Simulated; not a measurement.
# PdV, PBE: a self-consistent calculation at fixed positions

Program: an electronic-structure code (development build), plane waves with its own PAW datasets. The system is an isolated atom, molecule or cluster in a periodic box.

## Input

Lengths are in Å, energies in eV and positions fractional. Keys for the starting density, mixing and convergence are left out.

```yaml
crystal:
  lattice:
    - [9.600155, 0.0, 0.0]
    - [0.0, 6.914484, 0.0]
    - [0.0, 0.0, 6.767747]
  atoms:
    - { symbol: Pd, position: [0.906926, 0.856459, 0.639845] }
    - { symbol: V, position: [0.638011, 0.777882, 0.819454] }
kpoints:
  mp_grid: { grid: [1, 1, 1], shift: [0.0, 0.0, 0.0] }
magnetization:
  spin_polarized: false
scf:
  occupations: { method: fermi_dirac }
  lower_state_search: "off"
hamiltonian:
  pseudopotentials: { kind: paw }
  xc: pbe
basis:
  ecutwfc: 420
```

## Result

- Free energy: -9876.3242 eV per cell, -4938.1621 eV per atom (its zero depends on the PAW datasets)
- Energy extrapolated to zero smearing: -9876.0201 eV per cell
- Valence electrons: 31
- k-points at the start of the run: 1
- Spin: not polarised

Electrons near each atom are the smooth valence density's integral over a sphere (radii in Å: Pd 1.40, V 1.40). The spheres may overlap, only waves up to 11 Å⁻¹ are summed, and the values aren't ionic charges.

| Atom | Electrons |
|---|---|
| Pd 1 | 16.90 |
| V 2 | 11.44 |

Long-wave Fourier components of the smooth valence density, as its integral over the cell times exp(-iG·r), in electrons:

| h k l | d, Å | Re | Im |
|---|---|---|---|
| 1 0 0 | 9.600 | 6.55 | 19.0 |
| 0 1 0 | 6.915 | 12.2 | 24.3 |
| 0 0 1 | 6.768 | -5.64 | 23.1 |
| 1 1 0 | 5.611 | -8.33 | 10.3 |
| 1 -1 0 | 5.611 | 22.0 | 3.56 |
| 1 0 1 | 5.531 | -25.5 | 1.65 |
| 1 0 -1 | 5.531 | 3.18 | -5.80 |
| 0 1 1 | 4.837 | -23.6 | 5.66 |
| 0 1 -1 | 4.837 | 13.3 | -12.1 |
| 2 0 0 | 4.800 | 3.85 | 3.64 |
| 1 1 1 | 4.319 | -10.9 | -18.3 |
| 1 1 -1 | 4.319 | 2.26 | -4.20 |
| 1 -1 1 | 4.319 | -9.57 | 22.5 |
| 1 -1 -1 | 4.319 | -2.49 | -10.4 |

This state isn't known to be the ground state.
